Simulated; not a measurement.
# Mg4Ca4Si4, PBE: a self-consistent calculation at fixed positions

Program: an electronic-structure code (development build), plane waves with its own PAW datasets. The cell is a slab in vacuum. It was generated, and needn't be a real material.

## Input

Lengths are in Å, energies in eV and positions fractional. Keys for the starting density, mixing and convergence are left out.

```yaml
crystal:
  lattice:
    - [8.207326, 0.0, 0.0]
    - [0.034925, 7.345652, 0.0]
    - [0.0, 0.0, 19.81763469]
  atoms:
    - { symbol: Mg, position: [0.058253, 0.64889, 0.44844175] }
    - { symbol: Mg, position: [0.577789, 0.843967, 0.57108908] }
    - { symbol: Mg, position: [0.47569, 0.153995, 0.44674542] }
    - { symbol: Mg, position: [0.971166, 0.317888, 0.55403877] }
    - { symbol: Ca, position: [0.696796, 0.523112, 0.4544507] }
    - { symbol: Ca, position: [0.184372, 0.949705, 0.54576428] }
    - { symbol: Ca, position: [0.790759, 0.096236, 0.42891092] }
    - { symbol: Ca, position: [0.302822, 0.488788, 0.54784008] }
    - { symbol: Si, position: [0.100548, 0.255847, 0.45605651] }
    - { symbol: Si, position: [0.589196, 0.233269, 0.53623821] }
    - { symbol: Si, position: [0.345773, 0.791473, 0.45926204] }
    - { symbol: Si, position: [0.854041, 0.760988, 0.55923219] }
kpoints:
  mp_grid: { grid: [3, 3, 1], shift: [0.5, 0.0, 0.0] }
magnetization:
  spin_polarized: false
scf:
  occupations: { method: fermi_dirac, width: 0.0169 }
  lower_state_search: "off"
hamiltonian:
  pseudopotentials: { kind: paw }
  xc: pbe
efield:
  axis: 3
  dipole_correction: true
basis:
  ecutwfc: 420
```

## Result

- Free energy: -17498.9355 eV per cell, -1458.2446 eV per atom (its zero depends on the PAW datasets)
- Energy extrapolated to zero smearing: -17498.9344 eV per cell
- Valence electrons: 96
- k-points at the start of the run: 5
- Spin: not polarised

Electrons near each atom are the smooth valence density's integral over a sphere (radii in Å: Mg 1.40, Ca 1.40, Si 1.40). The spheres may overlap, only waves up to 11 Å⁻¹ are summed, and the values aren't ionic charges.

| Atom | Electrons |
|---|---|
| Mg 1 | 8.94 |
| Mg 2 | 8.96 |
| Mg 3 | 9.27 |
| Mg 4 | 9.05 |
| Ca 5 | 8.47 |
| Ca 6 | 8.62 |
| Ca 7 | 8.52 |
| Ca 8 | 8.50 |
| Si 9 | 3.23 |
| Si 10 | 3.34 |
| Si 11 | 3.23 |
| Si 12 | 3.07 |

Long-wave Fourier components of the smooth valence density, as its integral over the cell times exp(-iG·r), in electrons:

| h k l | d, Å | Re | Im |
|---|---|---|---|
| 0 0 1 | 19.818 | -89.0 | 0.11 |
| 0 0 2 | 9.909 | 70.1 | -0.16 |
| 1 0 0 | 8.207 | 0.41 | 1.39 |
| 1 0 1 | 7.583 | 3.30 | -0.91 |
| 1 0 -1 | 7.583 | -4.34 | -0.28 |
| 0 1 0 | 7.346 | 0.49 | -2.62 |
| 0 1 1 | 6.888 | -3.42 | 2.71 |
| 0 1 -1 | 6.888 | 3.68 | 2.50 |
| 0 0 3 | 6.606 | -44.2 | 0.10 |
| 1 0 2 | 6.321 | -6.31 | -1.15 |
| 1 0 -2 | 6.321 | 7.93 | -1.78 |
| 0 1 2 | 5.901 | 4.12 | -2.86 |
| 0 1 -2 | 5.901 | -7.62 | -2.19 |
| 1 1 0 | 5.487 | -3.83 | 1.32 |

This state isn't known to be the ground state.
